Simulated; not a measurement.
# Fe2Cr4O8, PBE +U: a self-consistent calculation at fixed positions

Program: an electronic-structure code (development build), plane waves with its own PAW datasets. The cell is strained, with displaced atoms. It was generated, and needn't be a real material.

## Input

Lengths are in Å, energies in eV and positions fractional. Keys for the starting density, mixing and convergence are left out.

```yaml
crystal:
  lattice:
    - [0.039999, 4.314556, 4.260788]
    - [4.27191, 0.051308, 4.249479]
    - [4.334895, 4.366232, -0.011677]
  atoms:
    - { symbol: Fe, position: [0.139535, 0.126337, 0.106909] }
    - { symbol: Fe, position: [0.878577, 0.872033, 0.873811] }
    - { symbol: Cr, position: [0.507383, 0.495112, 0.490114] }
    - { symbol: Cr, position: [0.00517, 0.506152, 0.494546] }
    - { symbol: Cr, position: [0.511043, 0.481148, 0.988346] }
    - { symbol: Cr, position: [0.486588, 0.003172, 0.519086] }
    - { symbol: O, position: [0.258518, 0.269219, 0.265591] }
    - { symbol: O, position: [0.286968, 0.753735, 0.72139] }
    - { symbol: O, position: [0.256661, 0.258931, 0.712932] }
    - { symbol: O, position: [0.726956, 0.299124, 0.748642] }
    - { symbol: O, position: [0.706219, 0.256961, 0.272827] }
    - { symbol: O, position: [0.753639, 0.711762, 0.740014] }
    - { symbol: O, position: [0.243774, 0.714904, 0.269994] }
    - { symbol: O, position: [0.74106, 0.738758, 0.301732] }
kpoints:
  mp_grid: { grid: [4, 4, 4], shift: [0.5, 0.0, 0.0] }
magnetization:
  spin_polarized: true
scf:
  occupations: { method: gaussian, width: 0.0223 }
hamiltonian:
  pseudopotentials: { kind: paw }
  xc: pbe
  hubbard:
    projectors: all-electron-ortho-atomic
    sites:
      - { species: Cr, l: d, u_eff: 6.07 }
      - { species: Fe, l: d, u_eff: 3.43 }
basis:
  ecutwfc: 420
```

## Result

- Free energy: -26999.7688 eV per cell, -1928.5549 eV per atom (its zero depends on the PAW datasets)
- Energy extrapolated to zero smearing: -26999.7688 eV per cell
- Valence electrons: 136
- k-points at the start of the run: 32
- Spin: collinear
- Total spin moment of the cell: about 4.0 μB

Electrons near each atom are the smooth valence density's integral over a sphere (radii in Å: Fe 1.40, Cr 1.40, O 0.95). The spheres may overlap, only waves up to 11 Å⁻¹ are summed, and the values aren't ionic charges. The spin moments are the program's own, from other spheres that don't overlap.

| Atom | Electrons | Spin moment, μB |
|---|---|---|
| Fe 1 | 15.37 | -3.27 |
| Fe 2 | 15.25 | -3.31 |
| Cr 3 | 13.59 | 2.54 |
| Cr 4 | 14.09 | 2.42 |
| Cr 5 | 13.88 | 2.36 |
| Cr 6 | 13.89 | 2.46 |
| O 7 | 5.75 | -0.10 |
| O 8 | 5.75 | -0.10 |
| O 9 | 5.79 | -0.09 |
| O 10 | 5.80 | -0.09 |
| O 11 | 5.74 | -0.11 |
| O 12 | 5.75 | -0.10 |
| O 13 | 5.74 | -0.11 |
| O 14 | 5.73 | -0.11 |

Long-wave Fourier components of the smooth valence density, as its integral over the cell times exp(-iG·r), in electrons:

| h k l | d, Å | Re | Im |
|---|---|---|---|
| 0 0 1 | 4.997 | -9.26 | 2.47 |
| 1 1 1 | 4.979 | 11.2 | -0.43 |
| 1 0 0 | 4.918 | -8.49 | -1.18 |
| 0 1 0 | 4.901 | -9.64 | -1.36 |
| 1 0 1 | 4.314 | 0.27 | -0.08 |
| 0 1 1 | 4.282 | 1.28 | -1.22 |
| 1 1 0 | 4.261 | -1.51 | 0.50 |
| 1 1 2 | 3.076 | -24.4 | 2.58 |
| 2 1 1 | 3.031 | -23.4 | -0.90 |
| 0 1 -1 | 3.031 | 23.5 | -3.93 |
| 1 0 -1 | 3.029 | 23.4 | 0.90 |
| 1 2 1 | 3.012 | -24.0 | -1.27 |
| 1 -1 0 | 3.003 | 23.1 | -7.42 |
| 1 0 2 | 2.615 | -32.0 | -0.55 |

This state isn't known to be the ground state.
